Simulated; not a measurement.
# SnK2Cl6, a composed functional: a self-consistent calculation at fixed positions

Program: an electronic-structure code (development build), plane waves with its own PAW datasets. The cell matches entry 1010173 of the Crystallography Open Database, at 0.967 times its volume per atom.

## Input

Lengths are in Å, energies in eV and positions fractional. Keys for the starting density, mixing and convergence are left out.

```yaml
crystal:
  lattice:
    - [0.0, 4.93561857, 4.93561857]
    - [4.93561857, 0.0, 4.93561857]
    - [4.93561857, 4.93561857, 0.0]
  atoms:
    - { symbol: Sn, position: [0.0, 0.0, 0.0] }
    - { symbol: K, position: [0.25, 0.25, 0.25] }
    - { symbol: K, position: [0.75, 0.75, 0.75] }
    - { symbol: Cl, position: [0.755, 0.245, 0.245] }
    - { symbol: Cl, position: [0.245, 0.755, 0.245] }
    - { symbol: Cl, position: [0.245, 0.755, 0.755] }
    - { symbol: Cl, position: [0.755, 0.245, 0.755] }
    - { symbol: Cl, position: [0.245, 0.245, 0.755] }
    - { symbol: Cl, position: [0.755, 0.755, 0.245] }
kpoints:
  mp_grid: { grid: [3, 3, 3], shift: [0.0, 0.0, 0.0] }
magnetization:
  spin_polarized: false
scf:
  occupations: { method: fermi_dirac }
  lower_state_search: "off"
hamiltonian:
  pseudopotentials: { kind: paw }
  xc: { exchange: { pbe: 0.72, b88: 0.28 }, correlation: pbe }
basis:
  ecutwfc: 420
```

## Result

- Free energy: -15604.1449 eV per cell, -1733.7939 eV per atom (its zero depends on the PAW datasets)
- Energy extrapolated to zero smearing: -15604.1449 eV per cell
- Valence electrons: 74
- k-points at the start of the run: 4
- Spin: not polarised

Electrons near each atom are the smooth valence density's integral over a sphere (radii in Å: Sn 1.40, K 1.40, Cl 1.28). The spheres may overlap, only waves up to 11 Å⁻¹ are summed, and the values aren't ionic charges.

| Atom | Electrons |
|---|---|
| Sn 1 | 12.37 |
| K 2 | 7.79 |
| K 3 | 7.79 |
| Cl 4 | 6.25 |
| Cl 5 | 6.25 |
| Cl 6 | 6.25 |
| Cl 7 | 6.25 |
| Cl 8 | 6.25 |
| Cl 9 | 6.25 |

Long-wave Fourier components of the smooth valence density, as its integral over the cell times exp(-iG·r), in electrons:

| h k l | d, Å | Re | Im |
|---|---|---|---|
| 0 0 1 | 5.699 | 12.6 | 0.00 |
| 0 1 0 | 5.699 | 12.6 | 0.00 |
| 1 0 0 | 5.699 | 12.6 | 0.00 |
| 1 1 1 | 5.699 | 12.6 | 0.00 |
| 0 1 1 | 4.936 | 8.05 | 0.00 |
| 1 0 1 | 4.936 | 8.05 | 0.00 |
| 1 1 0 | 4.936 | 8.05 | 0.00 |
| 0 1 -1 | 3.490 | 11.8 | 0.00 |
| 1 0 -1 | 3.490 | 11.8 | 0.00 |
| 1 1 2 | 3.490 | 11.8 | 0.00 |
| 1 2 1 | 3.490 | 11.8 | 0.00 |
| 1 -1 0 | 3.490 | 11.8 | 0.00 |
| 2 1 1 | 3.490 | 11.8 | 0.00 |
| 0 1 2 | 2.976 | 7.77 | 0.00 |

This state isn't known to be the ground state.
